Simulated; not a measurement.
# Ce2H2Sb2Mn2, r2SCAN: a self-consistent calculation at fixed positions

Program: an electronic-structure code (development build), plane waves with its own PAW datasets. The cell is a known structure type with other elements put in, at an estimated volume. It was generated, and needn't be a real material.

## Input

Lengths are in Å, energies in eV and positions fractional. Keys for the starting density, mixing and convergence are left out.

```yaml
crystal:
  lattice:
    - [4.31899057, 0.0, 0.0]
    - [0.0, 4.31899057, 0.0]
    - [0.0, 0.0, 8.26915636]
  atoms:
    - { symbol: Ce, position: [0.25, 0.25, 0.6709] }
    - { symbol: Ce, position: [0.75, 0.75, 0.3291] }
    - { symbol: H, position: [0.25, 0.75, 0.5] }
    - { symbol: H, position: [0.75, 0.25, 0.5] }
    - { symbol: Sb, position: [0.25, 0.25, 0.1643] }
    - { symbol: Sb, position: [0.75, 0.75, 0.8357] }
    - { symbol: Mn, position: [0.75, 0.25, 0.0] }
    - { symbol: Mn, position: [0.25, 0.75, 0.0] }
kpoints:
  mp_grid: { grid: [4, 4, 2], shift: [0.0, 0.0, 0.5] }
magnetization:
  spin_polarized: false
scf:
  occupations: { method: fermi_dirac }
  lower_state_search: standard
hamiltonian:
  pseudopotentials: { kind: paw }
  xc: r2scan
basis:
  ecutwfc: 500
```

## Result

- Free energy: -34019.5716 eV per cell, -4252.4465 eV per atom (its zero depends on the PAW datasets)
- Energy extrapolated to zero smearing: -34019.2792 eV per cell
- Valence electrons: 86
- k-points at the start of the run: 6
- Spin: not polarised

Electrons near each atom are the smooth valence density's integral over a sphere (radii in Å: Ce 1.40, H 0.66, Sb 1.40, Mn 1.40). The spheres may overlap, only waves up to 11 Å⁻¹ are summed, and the values aren't ionic charges.

| Atom | Electrons |
|---|---|
| Ce 1 | 9.19 |
| Ce 2 | 9.19 |
| H 3 | 0.63 |
| H 4 | 0.63 |
| Sb 5 | 13.41 |
| Sb 6 | 13.41 |
| Mn 7 | 14.64 |
| Mn 8 | 14.64 |

Long-wave Fourier components of the smooth valence density, as its integral over the cell times exp(-iG·r), in electrons:

| h k l | d, Å | Re | Im |
|---|---|---|---|
| 0 0 1 | 8.269 | 30.9 | 0.00 |
| 0 0 2 | 4.135 | 8.07 | 0.00 |
| 0 1 1 | 3.828 | -7.03 | 0.00 |
| 0 1 -1 | 3.828 | 7.03 | 0.00 |
| 1 0 1 | 3.828 | -7.03 | 0.00 |
| 1 0 -1 | 3.828 | 7.03 | 0.00 |
| 1 1 0 | 3.054 | -4.74 | 0.00 |
| 1 -1 0 | 3.054 | 4.74 | 0.00 |
| 0 1 2 | 2.987 | -23.0 | 0.00 |
| 0 1 -2 | 2.987 | 23.0 | 0.00 |
| 1 0 2 | 2.987 | -23.0 | 0.00 |
| 1 0 -2 | 2.987 | 23.0 | 0.00 |
| 1 1 1 | 2.865 | 14.0 | 0.00 |
| 1 1 -1 | 2.865 | 14.0 | 0.00 |

This state isn't known to be the ground state.
